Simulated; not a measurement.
# SrGaHTm, PBE: a self-consistent calculation at fixed positions

Program: an electronic-structure code (development build), plane waves with its own PAW datasets. The cell is a known structure type with other elements put in, then strained and with its atoms displaced. It was generated, and needn't be a real material.

## Input

Lengths are in Å, energies in eV and positions fractional. Keys for the starting density, mixing and convergence are left out.

```yaml
crystal:
  lattice:
    - [2.097563, 3.797335, -0.045264]
    - [-2.167177, 3.837526, -0.032966]
    - [-0.014689, -0.053949, 5.099845]
  atoms:
    - { symbol: Sr, position: [0.993097, 0.995228, 0.994565] }
    - { symbol: Ga, position: [0.667581, 0.663157, 0.539758] }
    - { symbol: H, position: [0.690837, 0.625914, 0.907252] }
    - { symbol: Tm, position: [0.325906, 0.32138, 0.438837] }
kpoints:
  mp_grid: { grid: [5, 5, 4], shift: [0.0, 0.0, 0.0] }
magnetization:
  spin_polarized: false
scf:
  occupations: { method: fermi_dirac }
  lower_state_search: "off"
hamiltonian:
  pseudopotentials: { kind: paw }
  xc: pbe
basis:
  ecutwfc: 420
```

## Result

- Free energy: -20253.2740 eV per cell, -5063.3185 eV per atom (its zero depends on the PAW datasets)
- Energy extrapolated to zero smearing: -20253.0907 eV per cell
- Valence electrons: 47
- k-points at the start of the run: 51
- Spin: not polarised

Electrons near each atom are the smooth valence density's integral over a sphere (radii in Å: Sr 1.40, Ga 1.40, H 0.66, Tm 1.40). The spheres may overlap, only waves up to 11 Å⁻¹ are summed, and the values aren't ionic charges.

| Atom | Electrons |
|---|---|
| Sr 1 | 8.11 |
| Ga 2 | 12.40 |
| H 3 | 0.61 |
| Tm 4 | 21.19 |

Long-wave Fourier components of the smooth valence density, as its integral over the cell times exp(-iG·r), in electrons:

| h k l | d, Å | Re | Im |
|---|---|---|---|
| 0 0 1 | 5.099 | -21.3 | -3.82 |
| 1 1 0 | 3.816 | -10.1 | 4.89 |
| 0 1 0 | 3.752 | -7.65 | -6.40 |
| 1 0 0 | 3.693 | -7.55 | -5.74 |
| 1 1 -1 | 3.086 | 10.7 | -6.79 |
| 0 1 -1 | 3.029 | 22.7 | 4.88 |
| 1 1 1 | 3.025 | 24.5 | -1.71 |
| 0 1 1 | 3.015 | 7.59 | 7.57 |
| 1 0 -1 | 3.013 | 23.0 | 4.42 |
| 1 0 1 | 2.970 | 7.82 | 7.70 |
| 0 0 2 | 2.550 | 21.7 | 6.90 |
| 1 2 0 | 2.203 | 23.2 | 3.26 |
| 2 1 0 | 2.167 | 23.0 | 2.48 |
| 1 1 -2 | 2.141 | 3.73 | 5.17 |

This state isn't known to be the ground state.
